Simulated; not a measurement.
# Sr2Zn4, PBEsol: a self-consistent calculation at fixed positions

Program: an electronic-structure code (development build), plane waves with its own PAW datasets. The cell is strained, with displaced atoms. It was generated, and needn't be a real material.

## Input

Lengths are in Å, energies in eV and positions fractional. Keys for the starting density, mixing and convergence are left out.

```yaml
crystal:
  lattice:
    - [-2.469148, 4.030774, 4.047336]
    - [4.931396, -0.003938, -0.000291]
    - [2.462724, 4.010471, -4.031025]
  atoms:
    - { symbol: Sr, position: [0.282302, 0.076751, 0.193839] }
    - { symbol: Sr, position: [0.739783, 0.958589, 0.771715] }
    - { symbol: Zn, position: [0.268072, 0.329076, 0.619975] }
    - { symbol: Zn, position: [0.914831, 0.350851, 0.251054] }
    - { symbol: Zn, position: [0.736794, 0.64213, 0.428756] }
    - { symbol: Zn, position: [0.122048, 0.659573, 0.832184] }
kpoints:
  mp_grid: { grid: [3, 4, 3], shift: [0.0, 0.0, 0.0] }
magnetization:
  spin_polarized: false
scf:
  occupations: { method: tetrahedron }
  lower_state_search: "off"
hamiltonian:
  pseudopotentials: { kind: paw }
  xc: pbesol
basis:
  ecutwfc: 420
```

## Result

- Free energy: -20108.6794 eV per cell, -3351.4466 eV per atom (its zero depends on the PAW datasets)
- Valence electrons: 68
- k-points at the start of the run: 19
- Spin: not polarised

Electrons near each atom are the smooth valence density's integral over a sphere (radii in Å: Sr 1.40, Zn 1.40). The spheres may overlap, only waves up to 11 Å⁻¹ are summed, and the values aren't ionic charges.

| Atom | Electrons |
|---|---|
| Sr 1 | 8.00 |
| Sr 2 | 8.06 |
| Zn 3 | 11.05 |
| Zn 4 | 11.12 |
| Zn 5 | 11.06 |
| Zn 6 | 11.10 |

Long-wave Fourier components of the smooth valence density, as its integral over the cell times exp(-iG·r), in electrons:

| h k l | d, Å | Re | Im |
|---|---|---|---|
| 1 0 0 | 5.710 | 12.9 | -1.80 |
| 0 0 1 | 5.687 | -8.63 | 1.73 |
| 1 -1 -1 | 4.209 | -7.01 | -3.22 |
| 0 1 0 | 4.209 | -10.3 | -1.96 |
| 1 -1 0 | 4.207 | 1.65 | -0.14 |
| 0 1 1 | 4.201 | -1.10 | 4.24 |
| 1 0 -1 | 4.039 | -5.40 | -4.43 |
| 1 0 1 | 4.021 | 14.3 | -8.21 |
| 2 -1 -1 | 2.917 | -13.8 | -0.21 |
| 1 1 0 | 2.914 | -16.1 | -0.33 |
| 2 -1 0 | 2.913 | -17.9 | 2.55 |
| 0 1 -1 | 2.910 | 15.3 | 1.28 |
| 1 -1 -2 | 2.909 | 10.3 | 3.97 |
| 1 1 1 | 2.908 | -18.4 | 6.56 |

This state isn't known to be the ground state.
